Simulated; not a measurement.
# ZnS2, PBE: a self-consistent calculation at fixed positions

Program: an electronic-structure code (development build), plane waves with its own PAW datasets. The cell is a crystal's, with a point defect. It was generated, and needn't be a real material.

## Input

Lengths are in Å, energies in eV and positions fractional. Keys for the starting density, mixing and convergence are left out.

```yaml
crystal:
  lattice:
    - [1.836332, 3.179418, -0.07012]
    - [-1.931243, 3.234215, 0.00711]
    - [-0.126333, -0.059508, 6.273188]
  atoms:
    - { symbol: Zn, position: [0.361108, 0.287721, 0.996367] }
    - { symbol: S, position: [0.346683, 0.333642, 0.381643] }
    - { symbol: S, position: [0.681045, 0.641647, 0.89576] }
kpoints:
  mp_grid: { grid: [6, 6, 3], shift: [0.0, 0.0, 0.0] }
magnetization:
  spin_polarized: false
scf:
  occupations: { method: fermi_dirac }
  lower_state_search: "off"
hamiltonian:
  pseudopotentials: { kind: paw }
  xc: pbe
basis:
  ecutwfc: 420
```

## Result

- Free energy: -5122.2252 eV per cell, -1707.4084 eV per atom (its zero depends on the PAW datasets)
- Energy extrapolated to zero smearing: -5122.1503 eV per cell
- Valence electrons: 24
- k-points at the start of the run: 56
- Spin: not polarised

Electrons near each atom are the smooth valence density's integral over a sphere (radii in Å: Zn 1.40, S 1.32). The spheres may overlap, only waves up to 11 Å⁻¹ are summed, and the values aren't ionic charges.

| Atom | Electrons |
|---|---|
| Zn 1 | 11.62 |
| S 2 | 4.83 |
| S 3 | 5.37 |

Long-wave Fourier components of the smooth valence density, as the integral over the cell of the density times exp(-iG·r), in electrons:

| h k l | d, Å | Re | Im |
|---|---|---|---|
| 0 0 1 | 6.268 | 11.1 | -0.07 |
| 0 1 0 | 3.289 | -5.43 | -8.69 |
| 1 1 0 | 3.205 | -7.63 | 6.90 |
| 1 0 0 | 3.204 | -8.40 | -6.30 |
| 0 0 2 | 3.134 | 9.52 | 5.71 |
| 0 1 1 | 2.944 | -4.77 | -5.18 |
| 1 0 -1 | 2.907 | -2.62 | -3.30 |
| 0 1 -1 | 2.882 | 0.02 | -4.84 |
| 1 1 -1 | 2.877 | -7.61 | 3.42 |
| 1 1 1 | 2.831 | -2.45 | 3.30 |
| 1 0 1 | 2.802 | -7.41 | -3.04 |
| 0 1 2 | 2.299 | -1.56 | -8.24 |
| 1 0 -2 | 2.293 | -4.87 | -3.66 |
| 1 1 -2 | 2.264 | -4.14 | 6.68 |

This state isn't known to be the ground state.
